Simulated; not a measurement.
# O2NiH2, PBE: a self-consistent calculation at fixed positions

Program: an electronic-structure code (development build), plane waves with its own PAW datasets. The cell is a crystal's, with a point defect. It was generated, and needn't be a real material.

## Input

Lengths are in Å, energies in eV and positions fractional. Keys for the starting density, mixing and convergence are left out.

```yaml
crystal:
  lattice:
    - [3.185716, -0.036868, -0.016622]
    - [-1.624787, 2.774793, 0.024872]
    - [-0.024486, 0.02817, 4.653128]
  atoms:
    - { symbol: O, position: [0.028511, 0.022469, 0.002869] }
    - { symbol: Ni, position: [0.351284, 0.710602, 0.208608] }
    - { symbol: O, position: [0.673133, 0.301328, 0.789324] }
    - { symbol: H, position: [0.334634, 0.661968, 0.463484] }
    - { symbol: H, position: [0.6529, 0.33595, 0.546895] }
kpoints:
  mp_grid: { grid: [7, 6, 4], shift: [0.0, 0.0, 0.5] }
magnetization:
  spin_polarized: true
  magnetic_field: -34.33
scf:
  occupations: { method: fermi_dirac }
hamiltonian:
  pseudopotentials: { kind: paw }
  xc: pbe
basis:
  ecutwfc: 420
```

## Result

- Free energy: -6998.0178 eV per cell, -1399.6036 eV per atom (its zero depends on the PAW datasets)
- Energy extrapolated to zero smearing: -6997.9675 eV per cell
- Valence electrons: 32
- k-points at the start of the run: 84
- Spin: collinear
- Total spin moment of the cell: about -1.0 μB

Electrons near each atom are the smooth valence density's integral over a sphere (radii in Å: O 0.95, Ni 1.38, H 0.66). The spheres may overlap, only waves up to 11 Å⁻¹ are summed, and the values aren't ionic charges. The spin moments are the program's own, from other spheres that don't overlap.

| Atom | Electrons | Spin moment, μB |
|---|---|---|
| O 1 | 5.41 | -0.36 |
| Ni 2 | 17.87 | -0.29 |
| O 3 | 5.47 | -0.12 |
| H 4 | 0.96 | 0.01 |
| H 5 | 0.75 | 0.00 |

Long-wave Fourier components of the smooth valence density, as its integral over the cell times exp(-iG·r), in electrons:

| h k l | d, Å | Re | Im |
|---|---|---|---|
| 0 0 1 | 4.653 | 8.99 | -10.1 |
| 1 -1 0 | 2.786 | -7.48 | 7.02 |
| 0 1 0 | 2.756 | -1.01 | 8.23 |
| 1 0 0 | 2.731 | -6.12 | -7.61 |
| 1 -1 -1 | 2.406 | -10.3 | -3.39 |
| 0 1 1 | 2.384 | 17.7 | 3.12 |
| 1 -1 1 | 2.374 | 13.2 | 6.22 |
| 0 1 -1 | 2.359 | -11.6 | -0.18 |
| 1 0 -1 | 2.358 | 14.4 | -7.22 |
| 1 0 1 | 2.352 | -10.7 | 2.98 |
| 0 0 2 | 2.326 | -9.05 | -4.21 |
| 1 -1 -2 | 1.799 | 4.89 | -6.91 |
| 0 1 2 | 1.788 | 10.1 | -5.60 |
| 1 0 -2 | 1.773 | 12.5 | 2.05 |

This state isn't known to be the ground state.
